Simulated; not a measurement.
# Ba4Sb4Zn2, a composed functional: a self-consistent calculation at fixed positions

Program: an electronic-structure code (development build), plane waves with its own PAW datasets. The cell is disordered. It was generated, and needn't be a real material.

## Input

Lengths are in Å, energies in eV and positions fractional. Keys for the starting density, mixing and convergence are left out.

```yaml
crystal:
  lattice:
    - [6.734252, -1.52994, -0.801786]
    - [-0.252817, 8.613868, 0.905068]
    - [-0.762178, 0.679663, 6.344796]
  atoms:
    - { symbol: Ba, position: [0.214162, 0.247296, 0.391055] }
    - { symbol: Ba, position: [0.483679, 0.984736, 0.863855] }
    - { symbol: Ba, position: [0.891692, 0.537472, 0.41959] }
    - { symbol: Ba, position: [0.462605, 0.671979, 0.52332] }
    - { symbol: Sb, position: [0.944043, 0.832751, 0.761037] }
    - { symbol: Sb, position: [0.037567, 0.150673, 0.886525] }
    - { symbol: Sb, position: [0.147207, 0.580341, 0.019651] }
    - { symbol: Sb, position: [0.73429, 0.039198, 0.365676] }
    - { symbol: Zn, position: [0.159964, 0.891942, 0.196466] }
    - { symbol: Zn, position: [0.394958, 0.394626, 0.946701] }
kpoints:
  mp_grid: { grid: [3, 2, 3], shift: [0.5, 0.5, 0.0] }
magnetization:
  spin_polarized: false
scf:
  occupations: { method: fermi_dirac }
  lower_state_search: "off"
hamiltonian:
  pseudopotentials: { kind: paw }
  xc: { exchange: r2scan, correlation: pbe }
basis:
  ecutwfc: 500
```

## Result

- Free energy: -56503.9494 eV per cell, -5650.3949 eV per atom (its zero depends on the PAW datasets)
- Energy extrapolated to zero smearing: -56503.8731 eV per cell
- Valence electrons: 124
- k-points at the start of the run: 9
- Spin: not polarised

Electrons near each atom are the smooth valence density's integral over a sphere (radii in Å: Ba 1.40, Sb 1.40, Zn 1.40). The spheres may overlap, only waves up to 11 Å⁻¹ are summed, and the values aren't ionic charges.

| Atom | Electrons |
|---|---|
| Ba 1 | 7.42 |
| Ba 2 | 7.36 |
| Ba 3 | 7.34 |
| Ba 4 | 7.43 |
| Sb 5 | 13.12 |
| Sb 6 | 13.10 |
| Sb 7 | 13.16 |
| Sb 8 | 13.11 |
| Zn 9 | 11.09 |
| Zn 10 | 11.06 |

Long-wave Fourier components of the smooth valence density, as its integral over the cell times exp(-iG·r), in electrons:

| h k l | d, Å | Re | Im |
|---|---|---|---|
| 0 1 0 | 8.266 | 12.7 | 5.96 |
| 1 0 0 | 6.567 | 21.8 | -17.1 |
| 0 0 1 | 6.142 | 14.4 | 1.74 |
| 1 -1 0 | 5.792 | 10.2 | 9.52 |
| 0 1 1 | 5.347 | -7.36 | -4.35 |
| 1 0 -1 | 5.042 | 10.4 | -28.2 |
| 1 -1 -1 | 5.013 | 1.84 | -21.2 |
| 1 1 0 | 4.671 | 5.58 | 21.0 |
| 0 1 -1 | 4.597 | -4.30 | -3.83 |
| 0 2 0 | 4.133 | 12.6 | -2.59 |
| 1 0 1 | 4.081 | 5.67 | -21.5 |
| 1 -2 0 | 3.901 | -12.8 | 15.8 |
| 1 1 -1 | 3.830 | 8.12 | 12.4 |
| 1 -2 -1 | 3.793 | -10.4 | 0.75 |

This state isn't known to be the ground state.
